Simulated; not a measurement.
# Tl3AsS3, HSE06: a self-consistent calculation at fixed positions

Program: an electronic-structure code (development build), plane waves with its own PAW datasets. The cell is strained, with displaced atoms. It was generated, and needn't be a real material.

## Input

Lengths are in Å, energies in eV and positions fractional. Keys for the starting density, mixing and convergence are left out.

```yaml
crystal:
  lattice:
    - [6.119464, 0.021791, 0.106666]
    - [-1.65244, 5.734274, 0.004951]
    - [-1.586233, -2.134848, 5.2693]
  atoms:
    - { symbol: Tl, position: [0.026282, 0.014575, 0.6098] }
    - { symbol: Tl, position: [0.612245, 0.015299, 0.025582] }
    - { symbol: Tl, position: [0.982472, 0.579276, 0.005663] }
    - { symbol: As, position: [0.456553, 0.426137, 0.431473] }
    - { symbol: S, position: [0.425478, 0.391198, 0.049915] }
    - { symbol: S, position: [0.078098, 0.455462, 0.43149] }
    - { symbol: S, position: [0.429574, 0.069196, 0.396915] }
kpoints:
  mp_grid: { grid: [2, 2, 2], shift: [0, 0, 0] }
magnetization:
  spin_polarized: false
scf:
  occupations: { method: fermi_dirac, width: 0.0178 }
hamiltonian:
  pseudopotentials: { kind: paw }
  xc: hse06
basis:
  ecutwfc: 420
```

## Result

The hybrid ran on the mesh above. Its free energy and density were then corrected to a 3×4×4 mesh, by adding the change that a PBE run showed between the two meshes.

- Free energy: -41909.3023 eV per cell, -5987.0432 eV per atom (its zero depends on the PAW datasets)
- Valence electrons: 72
- k-points at the start of the run: 8
- Spin: not polarised

Electrons near each atom are the smooth valence density's integral over a sphere (radii in Å: Tl 1.40, As 1.40, S 1.32). The spheres may overlap, only waves up to 11 Å⁻¹ are summed, and the values aren't ionic charges.

| Atom | Electrons |
|---|---|
| Tl 1 | 11.18 |
| Tl 2 | 11.23 |
| Tl 3 | 11.18 |
| As 4 | 14.45 |
| S 5 | 5.44 |
| S 6 | 5.28 |
| S 7 | 5.56 |

Long-wave Fourier components of the smooth valence density, as its integral over the cell times exp(-iG·r), in electrons:

| h k l | d, Å | Re | Im |
|---|---|---|---|
| 1 0 0 | 5.503 | -4.09 | -3.63 |
| 0 1 0 | 5.338 | -3.94 | -8.90 |
| 0 0 1 | 5.309 | -2.69 | -6.94 |
| 1 -1 0 | 4.820 | 4.22 | -4.28 |
| 1 0 -1 | 4.758 | 3.63 | -0.81 |
| 0 1 -1 | 4.733 | 5.34 | -0.56 |
| 1 -1 1 | 3.606 | -23.0 | 4.86 |
| 1 1 -1 | 3.571 | -26.2 | 0.31 |
| 1 -1 -1 | 3.533 | -21.3 | -1.62 |
| 1 0 1 | 3.282 | 0.91 | 21.1 |
| 1 1 0 | 3.276 | -2.01 | 16.7 |
| 0 1 1 | 3.219 | -1.54 | 15.4 |
| 2 -1 0 | 2.923 | -9.25 | -8.98 |
| 2 0 -1 | 2.900 | -9.48 | -3.84 |

This state isn't known to be the ground state.
